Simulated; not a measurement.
# Ti2Se2, r2SCAN +U: a self-consistent calculation at fixed positions

Program: an electronic-structure code (development build), plane waves with its own PAW datasets. The cell is a known structure type with other elements put in, at an estimated volume. It was generated, and needn't be a real material.

## Input

Lengths are in Å, energies in eV and positions fractional. Keys for the starting density, mixing and convergence are left out.

```yaml
crystal:
  lattice:
    - [5.56546338, 2.78273169, 2.78273169]
    - [2.78273169, 5.56546338, 2.78273169]
    - [2.78273169, 2.78273169, 5.56546338]
  atoms:
    - { symbol: Ti, position: [0.0, 0.0, 0.0], spin: 2.0 }
    - { symbol: Ti, position: [0.5, 0.5, 0.5], spin: -2.0 }
    - { symbol: Se, position: [0.25, 0.25, 0.25] }
    - { symbol: Se, position: [0.75, 0.75, 0.75] }
kpoints:
  mp_grid: { grid: [5, 5, 5], shift: [0.5, 0.5, 0.5] }
magnetization:
  spin_polarized: true
scf:
  occupations: { method: fermi_dirac }
hamiltonian:
  pseudopotentials: { kind: paw }
  xc: r2scan
  hubbard:
    projectors: all-electron-ortho-atomic
    sites: [{ species: Ti, l: d, u_eff: 3.62 }]
basis:
  ecutwfc: 500
```

## Result

- Free energy: -15966.5935 eV per cell, -3991.6484 eV per atom (its zero depends on the PAW datasets)
- Energy extrapolated to zero smearing: -15966.5935 eV per cell
- Valence electrons: 56
- k-points at the start of the run: 63 (the crystal's symmetry wasn't imposed)
- Spin: collinear
- Total spin moment of the cell: about 0.0 μB

Electrons near each atom are the smooth valence density's integral over a sphere (radii in Å: Ti 1.40, Se 1.40). The spheres may overlap, only waves up to 11 Å⁻¹ are summed, and the values aren't ionic charges. The spin moments are the program's own, from other spheres that don't overlap.

| Atom | Electrons | Spin moment, μB |
|---|---|---|
| Ti 1 | 10.56 | 1.68 |
| Ti 2 | 10.56 | -1.68 |
| Se 3 | 15.25 | 0.00 |
| Se 4 | 15.25 | 0.00 |

Long-wave Fourier components of the smooth valence density, as the integral over the cell of the density times exp(-iG·r), in electrons:

| h k l | d, Å | Re | Im |
|---|---|---|---|
| 2 2 2 | 3.213 | -7.60 | 0.00 |
| 0 1 1 | 3.213 | -7.60 | 0.00 |
| 1 1 0 | 3.213 | -7.52 | 0.00 |
| 1 0 1 | 3.213 | -7.60 | 0.00 |
| 1 1 2 | 2.783 | 34.5 | 0.00 |
| 1 2 1 | 2.783 | 34.5 | 0.00 |
| 2 1 1 | 2.783 | 34.5 | 0.00 |
| 3 3 2 | 1.968 | 25.1 | 0.00 |
| 2 3 3 | 1.968 | 24.7 | 0.00 |
| 1 0 -1 | 1.968 | 25.1 | 0.00 |
| 1 -1 0 | 1.968 | 24.8 | 0.00 |
| 3 2 3 | 1.968 | 24.7 | 0.00 |
| 0 1 -1 | 1.968 | 25.1 | 0.00 |
| 1 3 2 | 1.678 | -5.36 | 0.00 |

This state isn't known to be the ground state.
